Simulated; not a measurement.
# Bi4Pt6S4, r2SCAN: a self-consistent calculation at fixed positions

Program: an electronic-structure code (development build), plane waves with its own PAW datasets. The cell is strained, with displaced atoms. It was generated, and needn't be a real material.

## Input

Lengths are in Å, energies in eV and positions fractional. Keys for the starting density, mixing and convergence are left out.

```yaml
crystal:
  lattice:
    - [-3.942997, 4.096318, 3.954604]
    - [3.950016, -4.06914, 3.934445]
    - [4.137884, 4.264027, -3.927426]
  atoms:
    - { symbol: Bi, position: [0.470089, 0.00613, 0.46643] }
    - { symbol: Bi, position: [0.007015, 0.023468, 0.015721] }
    - { symbol: Bi, position: [0.982783, 0.443371, 0.481331] }
    - { symbol: Bi, position: [0.481971, 0.484402, 0.991482] }
    - { symbol: Pt, position: [0.273926, 0.546382, 0.289746] }
    - { symbol: Pt, position: [0.757448, 0.941886, 0.186813] }
    - { symbol: Pt, position: [0.289744, 0.240524, 0.51746] }
    - { symbol: Pt, position: [0.215623, 0.772007, 0.972555] }
    - { symbol: Pt, position: [0.568368, 0.280669, 0.23638] }
    - { symbol: Pt, position: [0.964037, 0.217109, 0.738703] }
    - { symbol: S, position: [0.937187, 0.50646, 0.013511] }
    - { symbol: S, position: [0.989886, 0.946116, 0.481978] }
    - { symbol: S, position: [0.571944, 0.571425, 0.580008] }
    - { symbol: S, position: [0.476637, 0.977074, 0.93401] }
kpoints:
  mp_grid: { grid: [3, 3, 3], shift: [0.0, 0.5, 0.0] }
magnetization:
  spin_polarized: false
scf:
  occupations: { method: gaussian, width: 0.022 }
  lower_state_search: "off"
hamiltonian:
  pseudopotentials: { kind: paw }
  xc: r2scan
basis:
  ecutwfc: 500
```

## Result

- Free energy: -128488.6484 eV per cell, -9177.7606 eV per atom (its zero depends on the PAW datasets)
- Energy extrapolated to zero smearing: -128488.6476 eV per cell
- Valence electrons: 192
- k-points at the start of the run: 14
- Spin: not polarised

Electrons near each atom are the smooth valence density's integral over a sphere (radii in Å: Bi 1.40, Pt 1.40, S 1.32). The spheres may overlap, only waves up to 11 Å⁻¹ are summed, and the values aren't ionic charges.

| Atom | Electrons |
|---|---|
| Bi 1 | 13.08 |
| Bi 2 | 13.06 |
| Bi 3 | 13.02 |
| Bi 4 | 12.94 |
| Pt 5 | 17.22 |
| Pt 6 | 17.53 |
| Pt 7 | 17.64 |
| Pt 8 | 17.58 |
| Pt 9 | 17.45 |
| Pt 10 | 17.29 |
| S 11 | 5.54 |
| S 12 | 5.87 |
| S 13 | 5.57 |
| S 14 | 6.14 |

Long-wave Fourier components of the smooth valence density, as its integral over the cell times exp(-iG·r), in electrons:

| h k l | d, Å | Re | Im |
|---|---|---|---|
| 0 0 1 | 5.951 | 2.74 | -26.4 |
| 1 0 0 | 5.755 | -0.70 | -19.4 |
| 0 1 -1 | 5.716 | 1.48 | 26.1 |
| 1 -1 0 | 5.675 | 1.19 | 18.2 |
| 0 1 0 | 5.649 | 3.68 | -23.6 |
| 1 0 -1 | 5.641 | -1.31 | -17.0 |
| 1 -1 1 | 4.176 | 1.85 | 1.24 |
| 1 -1 -1 | 4.041 | 4.40 | -2.70 |
| 1 1 -1 | 3.945 | 3.04 | 7.89 |
| 1 0 1 | 3.421 | 8.28 | 26.9 |
| 0 1 -2 | 3.403 | 12.2 | 21.8 |
| 0 1 1 | 3.361 | 11.9 | 27.3 |
| 1 0 -2 | 3.349 | -16.3 | -24.6 |
| 2 -1 0 | 3.312 | -6.42 | 28.8 |

This state isn't known to be the ground state.
